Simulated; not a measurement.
# La2Zn2Si6, r2SCAN with spin-orbit coupling: a self-consistent calculation at fixed positions

Program: an electronic-structure code (development build), plane waves with its own PAW datasets. The cell is a known structure type with other elements put in, at an estimated volume. It was generated, and needn't be a real material.

## Input

Lengths are in Å, energies in eV and positions fractional. Keys for the starting density, mixing and convergence are left out.

```yaml
crystal:
  lattice:
    - [3.194257, 1.844203, 5.1766]
    - [-3.194257, 1.844203, 5.1766]
    - [0.0, -3.688407, 5.1766]
  atoms:
    - { symbol: La, position: [0.25, 0.25, 0.25] }
    - { symbol: La, position: [0.75, 0.75, 0.75] }
    - { symbol: Zn, position: [0.0, 0.0, 0.0] }
    - { symbol: Zn, position: [0.5, 0.5, 0.5] }
    - { symbol: Si, position: [0.30786, 0.19204, 0.75] }
    - { symbol: Si, position: [0.75, 0.30786, 0.19204] }
    - { symbol: Si, position: [0.19204, 0.75, 0.30786] }
    - { symbol: Si, position: [0.69214, 0.80796, 0.25] }
    - { symbol: Si, position: [0.25, 0.69214, 0.80796] }
    - { symbol: Si, position: [0.80796, 0.25, 0.69214] }
kpoints:
  mp_grid: { grid: [4, 4, 4], shift: [0.0, 0.0, 0.0] }
magnetization:
  noncollinear: true
  spin_orbit: true
scf:
  occupations: { method: fermi_dirac }
hamiltonian:
  pseudopotentials: { kind: paw_fr }
  xc: r2scan
basis:
  ecutwfc: 500
```

## Result

- Free energy: -22976.7896 eV per cell, -2297.6790 eV per atom (its zero depends on the PAW datasets)
- Energy extrapolated to zero smearing: -22976.6929 eV per cell
- Valence electrons: 70
- k-points at the start of the run: 14
- Spin: spinor wavefunctions, with every site's spin moment under 0.01 μB

Electrons near each atom are the smooth valence density's integral over a sphere (radii in Å: La 1.40, Zn 1.40, Si 1.40). The spheres may overlap, only waves up to 11 Å⁻¹ are summed, and the values aren't ionic charges.

| Atom | Electrons |
|---|---|
| La 1 | 8.34 |
| La 2 | 8.34 |
| Zn 3 | 12.24 |
| Zn 4 | 12.24 |
| Si 5 | 3.38 |
| Si 6 | 3.38 |
| Si 7 | 3.38 |
| Si 8 | 3.38 |
| Si 9 | 3.38 |
| Si 10 | 3.38 |

Long-wave Fourier components of the smooth valence density, as its integral over the cell times exp(-iG·r), in electrons:

| h k l | d, Å | Re | Im |
|---|---|---|---|
| 1 1 0 | 4.506 | 10.6 | 0.00 |
| 0 1 1 | 4.506 | 10.6 | 0.00 |
| 1 0 1 | 4.506 | 10.6 | 0.00 |
| 1 0 -1 | 3.194 | 23.3 | 0.00 |
| 0 1 -1 | 3.194 | 23.3 | 0.00 |
| 1 -1 0 | 3.194 | 23.3 | 0.00 |
| 1 1 2 | 3.178 | 24.0 | 0.00 |
| 1 2 1 | 3.178 | 24.0 | 0.00 |
| 2 1 1 | 3.178 | 24.0 | 0.00 |
| 0 1 2 | 2.718 | -2.22 | 0.00 |
| 0 2 1 | 2.718 | 2.22 | 0.00 |
| 1 0 2 | 2.718 | 2.22 | 0.00 |
| 1 2 0 | 2.718 | -2.22 | 0.00 |
| 2 0 1 | 2.718 | -2.22 | 0.00 |

This state isn't known to be the ground state.
